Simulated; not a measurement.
# Sb4V2O10, a composed functional: a self-consistent calculation at fixed positions

Program: an electronic-structure code (development build), plane waves with its own PAW datasets. The cell is strained, with displaced atoms. It was generated, and needn't be a real material.

## Input

Lengths are in Å, energies in eV and positions fractional. Keys for the starting density, mixing and convergence are left out.

```yaml
crystal:
  lattice:
    - [8.84518894, 2.35139667, -0.03908456]
    - [8.84356902, -2.34531604, -0.04265368]
    - [0.51034997, -0.00391268, -5.42863574]
  atoms:
    - { symbol: Sb, position: [0.8886147, 0.44091967, 0.84787418] }
    - { symbol: Sb, position: [0.58015636, 0.09822291, 0.66084712] }
    - { symbol: Sb, position: [0.11356835, 0.56179987, 0.15182637] }
    - { symbol: Sb, position: [0.43745965, 0.887156, 0.35456381] }
    - { symbol: V, position: [0.38172435, 0.62859219, 0.75127692] }
    - { symbol: V, position: [0.61514641, 0.37927994, 0.23471286] }
    - { symbol: O, position: [0.03915535, 0.96438777, 0.75600498] }
    - { symbol: O, position: [0.96058107, 0.04197624, 0.23988243] }
    - { symbol: O, position: [0.55945721, 0.5823976, 0.9749962] }
    - { symbol: O, position: [0.41548597, 0.43829828, 0.51406085] }
    - { symbol: O, position: [0.42221611, 0.42995921, 0.02264966] }
    - { symbol: O, position: [0.57212544, 0.57348128, 0.4786502] }
    - { symbol: O, position: [0.61105879, 0.80374712, 0.66313412] }
    - { symbol: O, position: [0.20882104, 0.38393839, 0.85633875] }
    - { symbol: O, position: [0.37466505, 0.21056876, 0.35790132] }
    - { symbol: O, position: [0.79396659, 0.61829054, 0.15296562] }
kpoints:
  mp_grid: { grid: [4, 4, 4], shift: [0.0, 0.0, 0.0] }
magnetization:
  spin_polarized: false
scf:
  occupations: { method: gaussian, width: 0.0575 }
  lower_state_search: "off"
hamiltonian:
  pseudopotentials: { kind: paw }
  xc:
    exchange: { pbe: { weight: 1.0, kappa: 0.829, mu: 0.1744 } }
    correlation: pbe
basis:
  ecutwfc: 420
```

## Result

- Free energy: -37217.5893 eV per cell, -2326.0993 eV per atom (its zero depends on the PAW datasets)
- Energy extrapolated to zero smearing: -37217.5884 eV per cell
- Valence electrons: 146
- k-points at the start of the run: 36
- Spin: not polarised

Electrons near each atom are the smooth valence density's integral over a sphere (radii in Å: Sb 1.40, V 1.40, O 0.95). The spheres may overlap, only waves up to 11 Å⁻¹ are summed, and the values aren't ionic charges.

| Atom | Electrons |
|---|---|
| Sb 1 | 13.41 |
| Sb 2 | 13.24 |
| Sb 3 | 13.56 |
| Sb 4 | 13.43 |
| V 5 | 14.08 |
| V 6 | 13.98 |
| O 7 | 5.71 |
| O 8 | 5.69 |
| O 9 | 5.81 |
| O 10 | 5.73 |
| O 11 | 5.82 |
| O 12 | 5.79 |
| O 13 | 5.77 |
| O 14 | 5.78 |
| O 15 | 5.75 |
| O 16 | 5.77 |

Long-wave Fourier components of the smooth valence density, as its integral over the cell times exp(-iG·r), in electrons:

| h k l | d, Å | Re | Im |
|---|---|---|---|
| 1 1 0 | 8.802 | 5.24 | 0.05 |
| 0 0 1 | 5.426 | 2.04 | 0.75 |
| 1 1 1 | 4.836 | 2.17 | 0.40 |
| 1 0 0 | 4.539 | -31.9 | -0.48 |
| 0 1 0 | 4.537 | -31.2 | 1.78 |
| 1 1 -1 | 4.429 | 0.20 | 1.39 |
| 2 2 0 | 4.401 | 8.60 | -0.62 |
| 2 1 0 | 3.668 | 8.32 | -0.05 |
| 1 2 0 | 3.665 | 11.1 | -0.02 |
| 2 2 1 | 3.595 | 3.65 | -0.67 |
| 0 1 1 | 3.527 | -27.1 | 0.94 |
| 1 0 1 | 3.523 | 23.2 | 0.02 |
| 1 0 -1 | 3.441 | 24.1 | 0.87 |
| 0 1 -1 | 3.436 | -22.7 | -2.65 |

This state isn't known to be the ground state.
